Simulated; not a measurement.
# Eu4Ga4Ge4, r2SCAN: a self-consistent calculation at fixed positions

Program: an electronic-structure code (development build), plane waves with its own PAW datasets. The cell is disordered. It was generated, and needn't be a real material.

## Input

Lengths are in Å, energies in eV and positions fractional. Keys for the starting density, mixing and convergence are left out.

```yaml
crystal:
  lattice:
    - [6.908525, -0.721707, 0.736814]
    - [1.678846, 6.54414, -0.149214]
    - [0.715732, 1.521833, 6.316027]
  atoms:
    - { symbol: Eu, position: [0.710723, 0.924103, 0.347628] }
    - { symbol: Eu, position: [0.556439, 0.378441, 0.833947] }
    - { symbol: Eu, position: [0.894156, 0.400945, 0.174509] }
    - { symbol: Eu, position: [0.019622, 0.540029, 0.620438] }
    - { symbol: Ga, position: [0.370732, 0.170663, 0.567912] }
    - { symbol: Ga, position: [0.343688, 0.784404, 0.640831] }
    - { symbol: Ga, position: [0.88787, 0.832442, 0.918024] }
    - { symbol: Ga, position: [0.300593, 0.088458, 0.226327] }
    - { symbol: Ge, position: [0.105423, 0.112077, 0.895263] }
    - { symbol: Ge, position: [0.894387, 0.135072, 0.610131] }
    - { symbol: Ge, position: [0.299709, 0.465955, 0.23239] }
    - { symbol: Ge, position: [0.543224, 0.725217, 0.060137] }
kpoints:
  mp_grid: { grid: [3, 3, 3], shift: [0.5, 0.5, 0.5] }
magnetization:
  spin_polarized: false
scf:
  occupations: { method: fermi_dirac }
hamiltonian:
  pseudopotentials: { kind: paw }
  xc: r2scan
basis:
  ecutwfc: 500
```

## Result

- Free energy: -67465.2807 eV per cell, -5622.1067 eV per atom (its zero depends on the PAW datasets)
- Energy extrapolated to zero smearing: -67464.9852 eV per cell
- Valence electrons: 176
- k-points at the start of the run: 14
- Spin: not polarised

Electrons near each atom are the smooth valence density's integral over a sphere (radii in Å: Eu 1.40, Ga 1.40, Ge 1.40). The spheres may overlap, only waves up to 11 Å⁻¹ are summed, and the values aren't ionic charges.

| Atom | Electrons |
|---|---|
| Eu 1 | 14.79 |
| Eu 2 | 14.74 |
| Eu 3 | 14.79 |
| Eu 4 | 14.81 |
| Ga 5 | 12.16 |
| Ga 6 | 11.91 |
| Ga 7 | 12.16 |
| Ga 8 | 11.98 |
| Ge 9 | 13.04 |
| Ge 10 | 13.04 |
| Ge 11 | 12.98 |
| Ge 12 | 12.90 |

Long-wave Fourier components of the smooth valence density, as the integral over the cell of the density times exp(-iG·r), in electrons:

| h k l | d, Å | Re | Im |
|---|---|---|---|
| 1 0 0 | 6.825 | 3.28 | -4.19 |
| 0 1 0 | 6.538 | 4.16 | -11.0 |
| 0 0 1 | 6.278 | 2.31 | 4.49 |
| 0 1 1 | 5.096 | -8.21 | 10.3 |
| 1 0 1 | 5.037 | -1.20 | 19.1 |
| 1 1 0 | 4.990 | -12.4 | -7.97 |
| 1 1 1 | 4.571 | 9.08 | 10.8 |
| 1 -1 0 | 4.492 | 12.1 | 11.1 |
| 1 0 -1 | 4.293 | -2.51 | -3.12 |
| 0 1 -1 | 4.116 | -9.43 | 3.74 |
| 1 -1 -1 | 3.724 | 11.4 | -7.40 |
| 1 -1 1 | 3.586 | 45.0 | -5.75 |
| 1 1 -1 | 3.467 | 10.8 | -40.9 |
| 2 0 0 | 3.413 | 6.78 | 30.4 |

This state isn't known to be the ground state. Spin polarisation was switched off, and a magnetic state may lie much lower.
